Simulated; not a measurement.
# Si2S2La2, PBE: a self-consistent calculation at fixed positions

Program: an electronic-structure code (development build), plane waves with its own PAW datasets. The cell is a known structure type with other elements put in, at an estimated volume. It was generated, and needn't be a real material.

## Input

Lengths are in Å, energies in eV and positions fractional. Keys for the starting density, mixing and convergence are left out.

```yaml
crystal:
  lattice:
    - [3.807386, 0.0, 0.0]
    - [0.0, 3.807386, 0.0]
    - [0.0, 0.0, 8.65315]
  atoms:
    - { symbol: Si, position: [0.0, 0.0, 0.0] }
    - { symbol: Si, position: [0.5, 0.5, 0.0] }
    - { symbol: S, position: [0.0, 0.5, 0.615] }
    - { symbol: S, position: [0.5, 0.0, 0.385] }
    - { symbol: La, position: [0.0, 0.5, 0.269] }
    - { symbol: La, position: [0.5, 0.0, 0.731] }
kpoints:
  mp_grid: { grid: [5, 5, 2], shift: [0.0, 0.0, 0.0] }
magnetization:
  spin_polarized: false
scf:
  occupations: { method: fermi_dirac }
  lower_state_search: "off"
hamiltonian:
  pseudopotentials: { kind: paw }
  xc: pbe
basis:
  ecutwfc: 420
```

## Result

- Free energy: -15582.3067 eV per cell, -2597.0511 eV per atom (its zero depends on the PAW datasets)
- Energy extrapolated to zero smearing: -15582.2242 eV per cell
- Valence electrons: 42
- k-points at the start of the run: 12
- Spin: not polarised

Electrons near each atom are the smooth valence density's integral over a sphere (radii in Å: Si 1.40, S 1.32, La 1.40). The spheres may overlap, only waves up to 11 Å⁻¹ are summed, and the values aren't ionic charges.

| Atom | Electrons |
|---|---|
| Si 1 | 3.29 |
| Si 2 | 3.29 |
| S 3 | 5.40 |
| S 4 | 5.40 |
| La 5 | 8.34 |
| La 6 | 8.34 |

Long-wave Fourier components of the smooth valence density, as its integral over the cell times exp(-iG·r), in electrons:

| h k l | d, Å | Re | Im |
|---|---|---|---|
| 0 0 1 | 8.653 | -3.61 | 0.00 |
| 0 0 2 | 4.327 | -7.26 | 0.00 |
| 0 1 1 | 3.485 | 0.00 | 5.60 |
| 0 1 -1 | 3.485 | 0.00 | -5.60 |
| 1 0 1 | 3.485 | 0.00 | -5.60 |
| 1 0 -1 | 3.485 | 0.00 | 5.60 |
| 0 0 3 | 2.884 | 7.22 | 0.00 |
| 0 1 2 | 2.858 | 0.00 | 3.13 |
| 0 1 -2 | 2.858 | 0.00 | -3.13 |
| 1 0 2 | 2.858 | 0.00 | -3.13 |
| 1 0 -2 | 2.858 | 0.00 | 3.13 |
| 1 1 0 | 2.692 | -9.42 | 0.00 |
| 1 -1 0 | 2.692 | -9.42 | 0.00 |
| 1 1 1 | 2.571 | 4.77 | 0.00 |

This state isn't known to be the ground state.
